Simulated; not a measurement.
# Se4Al2Zn, r2SCAN: a self-consistent calculation at fixed positions

Program: an electronic-structure code (development build), plane waves with its own PAW datasets. The cell is a crystal's, with a point defect. It was generated, and needn't be a real material.

## Input

Lengths are in Å, energies in eV and positions fractional. Keys for the starting density, mixing and convergence are left out.

```yaml
crystal:
  lattice:
    - [-0.000133, 5.626383, -0.004026]
    - [5.630171, -0.000133, 0.006873]
    - [2.808212, 2.817113, -5.574412]
  atoms:
    - { symbol: Se, position: [0.000739, 0.053897, 0.000989] }
    - { symbol: Al, position: [0.784636, 0.301978, 0.492796] }
    - { symbol: Se, position: [0.405545, 0.390945, 0.730501] }
    - { symbol: Zn, position: [0.579496, 0.196986, 0.255294] }
    - { symbol: Se, position: [0.913226, 0.83477, 0.799388] }
    - { symbol: Se, position: [0.169527, 0.5991, 0.249489] }
    - { symbol: Al, position: [0.547736, 0.509791, 0.992178] }
kpoints:
  mp_grid: { grid: [4, 4, 3], shift: [0.5, 0.5, 0.5] }
magnetization:
  spin_polarized: false
scf:
  occupations: { method: gaussian, width: 0.0221 }
  lower_state_search: "off"
hamiltonian:
  pseudopotentials: { kind: paw }
  xc: r2scan
basis:
  ecutwfc: 500
```

## Result

- Free energy: -26317.4537 eV per cell, -3759.6362 eV per atom (its zero depends on the PAW datasets)
- Energy extrapolated to zero smearing: -26317.4531 eV per cell
- Valence electrons: 82
- k-points at the start of the run: 24
- Spin: not polarised

Electrons near each atom are the smooth valence density's integral over a sphere (radii in Å: Se 1.40, Al 1.40, Zn 1.40). The spheres may overlap, only waves up to 11 Å⁻¹ are summed, and the values aren't ionic charges.

| Atom | Electrons |
|---|---|
| Se 1 | 15.00 |
| Al 2 | 2.19 |
| Se 3 | 15.15 |
| Zn 4 | 11.36 |
| Se 5 | 15.12 |
| Se 6 | 15.17 |
| Al 7 | 2.65 |

Long-wave Fourier components of the smooth valence density, as the integral over the cell of the density times exp(-iG·r), in electrons:

| h k l | d, Å | Re | Im |
|---|---|---|---|
| 0 0 1 | 5.576 | 16.3 | 2.54 |
| 0 1 0 | 5.031 | -0.80 | -4.58 |
| 1 0 1 | 5.026 | 10.9 | 3.91 |
| 0 1 1 | 5.021 | 10.5 | 5.81 |
| 1 0 0 | 5.020 | 10.4 | -5.67 |
| 1 -1 0 | 3.980 | 16.9 | -4.46 |
| 1 1 1 | 3.980 | 9.35 | -1.77 |
| 1 -1 1 | 3.244 | 18.9 | 39.8 |
| 1 1 0 | 3.240 | 17.9 | 38.3 |
| 1 1 2 | 3.238 | 1.43 | -45.0 |
| 1 -1 -1 | 3.235 | 8.47 | -35.4 |
| 0 1 -1 | 3.106 | 16.7 | -2.33 |
| 1 0 2 | 3.103 | 8.59 | 14.8 |
| 1 0 -1 | 3.099 | 19.6 | 0.19 |

This state isn't known to be the ground state.
